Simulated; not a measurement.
# Sr3Ba3Eu3, PBE: a self-consistent calculation at fixed positions

Program: an electronic-structure code (development build), plane waves with its own PAW datasets. The cell is a known structure type with other elements put in, then strained and with its atoms displaced. It was generated, and needn't be a real material.

## Input

Lengths are in Å, energies in eV and positions fractional. Keys for the starting density, mixing and convergence are left out.

```yaml
crystal:
  lattice:
    - [4.446712, 7.755939, 0.031632]
    - [-4.445768, 7.755394, 0.026779]
    - [0.002842, 0.01975, 5.277693]
  atoms:
    - { symbol: Sr, position: [0.58966, 0.407266, 0.50958] }
    - { symbol: Sr, position: [0.412357, 0.982961, 0.469775] }
    - { symbol: Sr, position: [0.983583, 0.588021, 0.511845] }
    - { symbol: Ba, position: [0.001746, 0.982686, 0.501067] }
    - { symbol: Ba, position: [0.352696, 0.320926, 0.025924] }
    - { symbol: Ba, position: [0.671293, 0.685792, 0.99679] }
    - { symbol: Eu, position: [0.222254, 0.758961, 0.021536] }
    - { symbol: Eu, position: [0.758543, 0.995732, 0.021233] }
    - { symbol: Eu, position: [0.987202, 0.24826, 0.997258] }
kpoints:
  mp_grid: { grid: [3, 3, 4], shift: [0.0, 0.0, 0.5] }
magnetization:
  spin_polarized: false
scf:
  occupations: { method: fermi_dirac }
  lower_state_search: "off"
hamiltonian:
  pseudopotentials: { kind: paw }
  xc: pbe
basis:
  ecutwfc: 420
```

## Result

- Free energy: -54757.4269 eV per cell, -6084.1585 eV per atom (its zero depends on the PAW datasets)
- Energy extrapolated to zero smearing: -54755.9708 eV per cell
- Valence electrons: 111
- k-points at the start of the run: 18
- Spin: not polarised

Electrons near each atom are the smooth valence density's integral over a sphere (radii in Å: Sr 1.40, Ba 1.40, Eu 1.40). The spheres may overlap, only waves up to 11 Å⁻¹ are summed, and the values aren't ionic charges.

| Atom | Electrons |
|---|---|
| Sr 1 | 8.02 |
| Sr 2 | 8.04 |
| Sr 3 | 8.04 |
| Ba 4 | 7.56 |
| Ba 5 | 7.46 |
| Ba 6 | 7.49 |
| Eu 7 | 14.80 |
| Eu 8 | 14.84 |
| Eu 9 | 14.77 |

Long-wave Fourier components of the smooth valence density, as its integral over the cell times exp(-iG·r), in electrons:

| h k l | d, Å | Re | Im |
|---|---|---|---|
| 1 1 0 | 7.755 | 10.3 | 2.23 |
| 1 0 0 | 7.715 | 12.1 | 3.04 |
| 0 1 0 | 7.714 | 11.9 | 2.18 |
| 0 0 1 | 5.278 | 25.5 | -4.77 |
| 2 1 0 | 4.470 | 0.90 | -13.2 |
| 1 2 0 | 4.470 | -2.99 | 9.90 |
| 1 -1 0 | 4.446 | -3.46 | 8.03 |
| 1 1 1 | 4.378 | 8.45 | 1.97 |
| 1 0 1 | 4.365 | 6.28 | 2.55 |
| 0 1 1 | 4.362 | 8.72 | -4.12 |
| 0 1 -1 | 4.350 | 6.49 | 2.59 |
| 1 1 -1 | 4.348 | 4.43 | 2.76 |
| 1 0 -1 | 4.346 | 9.78 | -0.54 |
| 2 2 0 | 3.878 | 0.35 | 4.24 |

This state isn't known to be the ground state.
